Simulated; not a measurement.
# N4P3, a composed functional: a self-consistent calculation at fixed positions

Program: an electronic-structure code (development build), plane waves with its own PAW datasets. The cell is a crystal's, with a point defect. It was generated, and needn't be a real material.

## Input

Lengths are in Å, energies in eV and positions fractional. Keys for the starting density, mixing and convergence are left out.

```yaml
crystal:
  lattice:
    - [-0.000179, 2.629439, -0.000286]
    - [-0.002922, -0.000482, 4.434961]
    - [6.482595, 1.31452, -2.221898]
  atoms:
    - { symbol: "N", position: [0.096171, 0.98135, 0.795628] }
    - { symbol: "N", position: [0.903809, 0.183647, 0.216213] }
    - { symbol: P, position: [0.679831, 0.778995, 0.645181] }
    - { symbol: P, position: [0.309903, 0.147149, 0.364464] }
    - { symbol: P, position: [0.998806, 0.312313, 0.002919] }
    - { symbol: "N", position: [0.774036, 0.936864, 0.453749] }
    - { symbol: "N", position: [0.222471, 0.493621, 0.543427] }
kpoints:
  mp_grid: { grid: [5, 3, 2], shift: [0, 0, 0] }
magnetization:
  spin_polarized: false
scf:
  occupations: { method: fermi_dirac }
hamiltonian:
  pseudopotentials: { kind: paw }
  xc:
    exchange: pbe
    correlation: pbe
    exx: [{ coeff: 0.304, omega: 1.19 }, { coeff: 0.07 }]
total_charge: -1
basis:
  ecutwfc: 420
```

## Result

The hybrid ran on the mesh above. Its free energy and density were then corrected to a 7×4×3 mesh, by adding the change that a PBE run showed between the two meshes.

- Free energy: -3792.5240 eV per cell, -541.7891 eV per atom (its zero depends on the PAW datasets)
- Valence electrons: 36
- k-points at the start of the run: 16
- Spin: not polarised

Electrons near each atom are the smooth valence density's integral over a sphere (radii in Å: N 1.02, P 1.39). The spheres may overlap, only waves up to 11 Å⁻¹ are summed, and the values aren't ionic charges.

| Atom | Electrons |
|---|---|
| N 1 | 5.47 |
| N 2 | 5.49 |
| P 3 | 7.43 |
| P 4 | 7.61 |
| P 5 | 5.80 |
| N 6 | 5.37 |
| N 7 | 5.46 |

Long-wave Fourier components of the smooth valence density, as its integral over the cell times exp(-iG·r), in electrons:

| h k l | d, Å | Re | Im |
|---|---|---|---|
| 0 0 1 | 6.481 | -7.53 | -0.07 |
| 0 1 -1 | 4.198 | 6.73 | -4.13 |
| 0 1 0 | 4.194 | 6.35 | -3.96 |
| 0 0 2 | 3.241 | 1.17 | 0.57 |
| 0 1 -2 | 3.097 | -6.09 | -4.05 |
| 0 1 1 | 3.093 | -5.60 | -3.99 |
| 1 0 0 | 2.577 | 6.27 | 0.01 |
| 1 0 1 | 2.577 | 5.45 | -0.20 |
| 1 -1 1 | 2.262 | 1.91 | -1.92 |
| 1 1 0 | 2.262 | 1.68 | 1.67 |
| 1 0 -1 | 2.246 | -2.12 | 0.07 |
| 1 0 2 | 2.246 | -2.42 | 0.02 |
| 0 1 -3 | 2.239 | -4.73 | 4.69 |
| 0 1 2 | 2.237 | -4.50 | 5.65 |

This state isn't known to be the ground state.
